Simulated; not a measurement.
# Pb4O4H2I2, PBE: a self-consistent calculation at fixed positions

Program: an electronic-structure code (development build), plane waves with its own PAW datasets. The cell matches entry 9017630 of the Crystallography Open Database, at 0.988 times its volume per atom.

## Input

Lengths are in Å, energies in eV and positions fractional. Keys for the starting density, mixing and convergence are left out.

```yaml
crystal:
  lattice:
    - [0.0, 4.081069, 0.0]
    - [6.828009, -2.040534, 0.0]
    - [3.364763, 0.0, -8.932875]
  atoms:
    - { symbol: Pb, position: [0.65087, 0.30174, 0.46014] }
    - { symbol: Pb, position: [0.34913, 0.69826, 0.53986] }
    - { symbol: Pb, position: [0.66367, 0.32734, 0.85829] }
    - { symbol: Pb, position: [0.33633, 0.67266, 0.14171] }
    - { symbol: O, position: [0.7482, 0.4964, 0.612] }
    - { symbol: O, position: [0.2518, 0.5036, 0.388] }
    - { symbol: O, position: [0.7387, 0.4774, 0.172] }
    - { symbol: O, position: [0.2613, 0.5226, 0.828] }
    - { symbol: H, position: [0.6907, 0.3814, 0.1164] }
    - { symbol: H, position: [0.3093, 0.6186, 0.8836] }
    - { symbol: I, position: [0.49248, 0.98496, 0.7671] }
    - { symbol: I, position: [0.50752, 0.01504, 0.2329] }
kpoints:
  mp_grid: { grid: [5, 3, 2], shift: [0.5, 0.5, 0.5] }
magnetization:
  spin_polarized: false
scf:
  occupations: { method: fermi_dirac }
  lower_state_search: "off"
hamiltonian:
  pseudopotentials: { kind: paw }
  xc: pbe
basis:
  ecutwfc: 420
```

## Result

- Free energy: -64951.6407 eV per cell, -5412.6367 eV per atom (its zero depends on the PAW datasets)
- Energy extrapolated to zero smearing: -64951.6405 eV per cell
- Valence electrons: 116
- k-points at the start of the run: 15
- Spin: not polarised

Electrons near each atom are the smooth valence density's integral over a sphere (radii in Å: Pb 1.40, O 0.95, H 0.66, I 1.40). The spheres may overlap, only waves up to 11 Å⁻¹ are summed, and the values aren't ionic charges.

| Atom | Electrons |
|---|---|
| Pb 1 | 11.97 |
| Pb 2 | 11.97 |
| Pb 3 | 12.05 |
| Pb 4 | 12.05 |
| O 5 | 5.63 |
| O 6 | 5.63 |
| O 7 | 5.81 |
| O 8 | 5.81 |
| H 9 | 1.04 |
| H 10 | 1.04 |
| I 11 | 15.24 |
| I 12 | 15.24 |

Long-wave Fourier components of the smooth valence density, as its integral over the cell times exp(-iG·r), in electrons:

| h k l | d, Å | Re | Im |
|---|---|---|---|
| 0 0 1 | 8.933 | -7.35 | 0.00 |
| 0 1 0 | 6.390 | -12.7 | 0.00 |
| 0 1 1 | 6.366 | 11.8 | 0.00 |
| 0 1 -1 | 4.500 | 0.70 | 0.00 |
| 0 1 2 | 4.476 | -1.52 | 0.00 |
| 0 0 2 | 4.466 | -16.2 | 0.00 |
| 1 -1 0 | 3.888 | -46.4 | 0.00 |
| 1 0 0 | 3.888 | -46.4 | 0.00 |
| 1 0 1 | 3.713 | -2.96 | 0.00 |
| 1 -1 -1 | 3.713 | -2.96 | 0.00 |
| 1 0 -1 | 3.433 | 4.95 | 0.00 |
| 1 -1 1 | 3.433 | 4.95 | 0.00 |
| 0 2 1 | 3.414 | -3.02 | 0.00 |
| 0 2 0 | 3.195 | 17.8 | 0.00 |

This state isn't known to be the ground state.
